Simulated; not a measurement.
# Na6I5Hg, r2SCAN: a self-consistent calculation at fixed positions

Program: an electronic-structure code (development build), plane waves with its own PAW datasets. The cell is a known structure type with other elements put in, then strained and with its atoms displaced. It was generated, and needn't be a real material.

## Input

Lengths are in Å, energies in eV and positions fractional. Keys for the starting density, mixing and convergence are left out.

```yaml
crystal:
  lattice:
    - [-0.022549, 0.020317, 6.709882]
    - [4.6634, -4.521383, 3.325151]
    - [4.678075, 4.513509, -3.356492]
  atoms:
    - { symbol: Na, position: [0.268963, 0.978716, 0.576955] }
    - { symbol: Na, position: [0.268087, 0.42747, 0.010881] }
    - { symbol: Na, position: [0.701201, 0.007824, 0.411911] }
    - { symbol: Na, position: [0.665661, 0.561609, 0.994375] }
    - { symbol: I, position: [0.999581, 0.277229, 0.264581] }
    - { symbol: I, position: [0.270479, 0.710084, 0.26609] }
    - { symbol: I, position: [0.018707, 0.737324, 0.766341] }
    - { symbol: I, position: [0.708646, 0.299771, 0.70491] }
    - { symbol: I, position: [0.432651, 0.022095, 0.947038] }
    - { symbol: Na, position: [0.772136, 0.47286, 0.489433] }
    - { symbol: Na, position: [0.264514, 0.517281, 0.536607] }
    - { symbol: Hg, position: [0.047125, 0.035598, 0.009945] }
kpoints:
  mp_grid: { grid: [4, 3, 3], shift: [0.5, 0.5, 0.0] }
magnetization:
  spin_polarized: false
scf:
  occupations: { method: fermi_dirac }
  lower_state_search: "off"
hamiltonian:
  pseudopotentials: { kind: paw }
  xc: r2scan
basis:
  ecutwfc: 500
```

## Result

- Free energy: -60396.7068 eV per cell, -5033.0589 eV per atom (its zero depends on the PAW datasets)
- Energy extrapolated to zero smearing: -60396.6469 eV per cell
- Valence electrons: 159
- k-points at the start of the run: 18
- Spin: not polarised

Electrons near each atom are the smooth valence density's integral over a sphere (radii in Å: Na 1.40, I 1.40, Hg 1.40). The spheres may overlap, only waves up to 11 Å⁻¹ are summed, and the values aren't ionic charges.

| Atom | Electrons |
|---|---|
| Na 1 | 8.63 |
| Na 2 | 8.67 |
| Na 3 | 8.38 |
| Na 4 | 8.55 |
| I 5 | 15.51 |
| I 6 | 15.38 |
| I 7 | 15.38 |
| I 8 | 15.45 |
| I 9 | 15.30 |
| Na 10 | 8.72 |
| Na 11 | 8.73 |
| Hg 12 | 19.29 |

Long-wave Fourier components of the smooth valence density, as its integral over the cell times exp(-iG·r), in electrons:

| h k l | d, Å | Re | Im |
|---|---|---|---|
| 0 1 0 | 6.507 | 5.27 | -5.90 |
| 0 0 1 | 6.496 | 12.4 | 3.82 |
| 1 0 -1 | 5.467 | 17.8 | -7.20 |
| 1 1 0 | 5.432 | 26.1 | -12.0 |
| 1 0 0 | 5.407 | 18.4 | -14.2 |
| 1 1 -1 | 5.375 | 13.8 | -7.72 |
| 0 1 1 | 4.671 | 15.8 | 1.37 |
| 0 1 -1 | 4.527 | 19.7 | -3.46 |
| 1 -1 -1 | 3.546 | -16.1 | -3.31 |
| 1 0 -2 | 3.533 | -12.6 | -2.48 |
| 1 1 1 | 3.523 | -18.6 | -8.28 |
| 1 2 0 | 3.518 | -28.9 | -5.86 |
| 1 -1 0 | 3.497 | -17.4 | -7.29 |
| 1 0 1 | 3.485 | -8.72 | -16.4 |

This state isn't known to be the ground state.
